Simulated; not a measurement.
# Cu2Cr4O8, PBE +U: a self-consistent calculation at fixed positions

Program: an electronic-structure code (development build), plane waves with its own PAW datasets. The cell matches entry 2006190 of the Crystallography Open Database, at 1.048 times its volume per atom.

## Input

Lengths are in Å, energies in eV and positions fractional. Keys for the starting density, mixing and convergence are left out.

```yaml
crystal:
  lattice:
    - [-3.06477293, 3.06477293, 3.95600063]
    - [3.06477293, -3.06477293, 3.95600063]
    - [3.06477293, 3.06477293, -3.95600063]
  atoms:
    - { symbol: Cu, position: [0.125, 0.875, 0.25] }
    - { symbol: Cu, position: [0.875, 0.125, 0.75] }
    - { symbol: Cr, position: [0.0, 0.5, 0.5] }
    - { symbol: Cr, position: [0.5, 0.5, 0.5] }
    - { symbol: Cr, position: [0.5, 0.5, 0.0] }
    - { symbol: Cr, position: [0.5, 0.0, 0.0] }
    - { symbol: O, position: [0.7152, 0.248, 0.4672] }
    - { symbol: O, position: [0.248, 0.2808, 0.5328] }
    - { symbol: O, position: [0.2808, 0.248, 0.0328] }
    - { symbol: O, position: [0.248, 0.7152, 0.9672] }
    - { symbol: O, position: [0.2848, 0.752, 0.5328] }
    - { symbol: O, position: [0.752, 0.2848, 0.0328] }
    - { symbol: O, position: [0.7192, 0.752, 0.9672] }
    - { symbol: O, position: [0.752, 0.7192, 0.4672] }
kpoints:
  mp_grid: { grid: [4, 4, 4], shift: [0.5, 0.5, 0.5] }
magnetization:
  spin_polarized: true
scf:
  occupations: { method: fermi_dirac }
hamiltonian:
  pseudopotentials: { kind: paw }
  xc: pbe
  hubbard:
    projectors: all-electron-ortho-atomic
    sites:
      - { species: Cr, l: d, u_eff: 4.47 }
      - { species: Cu, l: d, u_eff: 4.54 }
basis:
  ecutwfc: 420
```

## Result

- Free energy: -31291.1174 eV per cell, -2235.0798 eV per atom (its zero depends on the PAW datasets)
- Energy extrapolated to zero smearing: -31291.1086 eV per cell
- Valence electrons: 142
- k-points at the start of the run: 32 (the crystal's symmetry wasn't imposed)
- Spin: collinear
- Total spin moment of the cell: about 10.0 μB

Electrons near each atom are the smooth valence density's integral over a sphere (radii in Å: Cu 1.40, Cr 1.40, O 0.95). The spheres may overlap, only waves up to 11 Å⁻¹ are summed, and the values aren't ionic charges. The spin moments are the program's own, from other spheres that don't overlap.

| Atom | Electrons | Spin moment, μB |
|---|---|---|
| Cu 1 | 18.77 | -0.61 |
| Cu 2 | 18.77 | -0.61 |
| Cr 3 | 13.86 | 2.51 |
| Cr 4 | 13.86 | 2.51 |
| Cr 5 | 13.86 | 2.51 |
| Cr 6 | 13.86 | 2.51 |
| O 7 | 5.74 | -0.12 |
| O 8 | 5.74 | -0.12 |
| O 9 | 5.74 | -0.12 |
| O 10 | 5.74 | -0.12 |
| O 11 | 5.74 | -0.12 |
| O 12 | 5.74 | -0.12 |
| O 13 | 5.74 | -0.12 |
| O 14 | 5.74 | -0.12 |

Long-wave Fourier components of the smooth valence density, as its integral over the cell times exp(-iG·r), in electrons:

| h k l | d, Å | Re | Im |
|---|---|---|---|
| 0 1 0 | 4.846 | -3.55 | 0.00 |
| 0 1 -1 | 4.846 | 3.55 | 0.00 |
| 1 0 0 | 4.846 | -3.55 | 0.00 |
| 1 0 -1 | 4.846 | -3.55 | 0.00 |
| 1 -1 1 | 3.065 | -30.7 | 0.00 |
| 1 -1 -1 | 3.065 | 30.7 | 0.00 |
| 0 2 -1 | 2.922 | -28.3 | 0.00 |
| 1 1 0 | 2.922 | 28.3 | 0.00 |
| 1 1 -2 | 2.922 | -28.3 | 0.00 |
| 2 0 -1 | 2.922 | 28.3 | 0.00 |
| 0 1 1 | 2.590 | 32.3 | 0.00 |
| 0 1 -2 | 2.590 | -32.3 | 0.00 |
| 1 0 1 | 2.590 | -32.3 | 0.00 |
| 1 0 -2 | 2.590 | -32.3 | 0.00 |

This state isn't known to be the ground state.
